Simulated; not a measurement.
# Sr2Ag2As2, a composed functional: a self-consistent calculation at fixed positions

Program: an electronic-structure code (development build), plane waves with its own PAW datasets. The cell matches entry 7209311 of the Crystallography Open Database, at 1.009 times its volume per atom.

## Input

Lengths are in Å, energies in eV and positions fractional. Keys for the starting density, mixing and convergence are left out.

```yaml
crystal:
  lattice:
    - [4.54195587, 0.0, 0.0]
    - [-2.27097794, 3.93345012, 0.0]
    - [0.0, 0.0, 8.31471762]
  atoms:
    - { symbol: Sr, position: [0.0, 0.0, 0.0] }
    - { symbol: Sr, position: [0.0, 0.0, 0.5] }
    - { symbol: Ag, position: [0.3333, 0.6667, 0.75] }
    - { symbol: Ag, position: [0.6666, 0.3333, 0.25] }
    - { symbol: As, position: [0.3333, 0.6667, 0.25] }
    - { symbol: As, position: [0.6666, 0.3333, 0.75] }
kpoints:
  mp_grid: { grid: [5, 5, 2], shift: [0.0, 0.0, 0.5] }
magnetization:
  spin_polarized: false
scf:
  occupations: { method: fermi_dirac }
  lower_state_search: "off"
hamiltonian:
  pseudopotentials: { kind: paw }
  xc: { exchange: b88, correlation: lda }
basis:
  ecutwfc: 420
```

## Result

- Free energy: -32337.3526 eV per cell, -5389.5588 eV per atom (its zero depends on the PAW datasets)
- Energy extrapolated to zero smearing: -32337.3468 eV per cell
- Valence electrons: 88
- k-points at the start of the run: 9
- Spin: not polarised

Electrons near each atom are the smooth valence density's integral over a sphere (radii in Å: Sr 1.40, Ag 1.40, As 1.40). The spheres may overlap, only waves up to 11 Å⁻¹ are summed, and the values aren't ionic charges.

| Atom | Electrons |
|---|---|
| Sr 1 | 8.03 |
| Sr 2 | 8.03 |
| Ag 3 | 18.21 |
| Ag 4 | 18.21 |
| As 5 | 14.20 |
| As 6 | 14.20 |

Long-wave Fourier components of the smooth valence density, as its integral over the cell times exp(-iG·r), in electrons:

| h k l | d, Å | Re | Im |
|---|---|---|---|
| 0 0 2 | 4.157 | -41.9 | 0.00 |
| 0 1 0 | 3.933 | -14.6 | 0.00 |
| 1 0 0 | 3.933 | -14.6 | -0.01 |
| 1 -1 0 | 3.933 | -14.6 | -0.01 |
| 0 1 1 | 3.556 | -4.92 | 0.00 |
| 0 1 -1 | 3.556 | 4.92 | 0.00 |
| 1 0 1 | 3.556 | 4.92 | 0.00 |
| 1 0 -1 | 3.556 | -4.92 | 0.00 |
| 1 -1 1 | 3.556 | -4.92 | 0.00 |
| 1 -1 -1 | 3.556 | 4.92 | 0.00 |
| 0 1 2 | 2.857 | 30.7 | 0.00 |
| 0 1 -2 | 2.857 | 30.7 | 0.00 |
| 1 0 2 | 2.857 | 30.7 | 0.01 |
| 1 0 -2 | 2.857 | 30.7 | 0.01 |

This state isn't known to be the ground state.
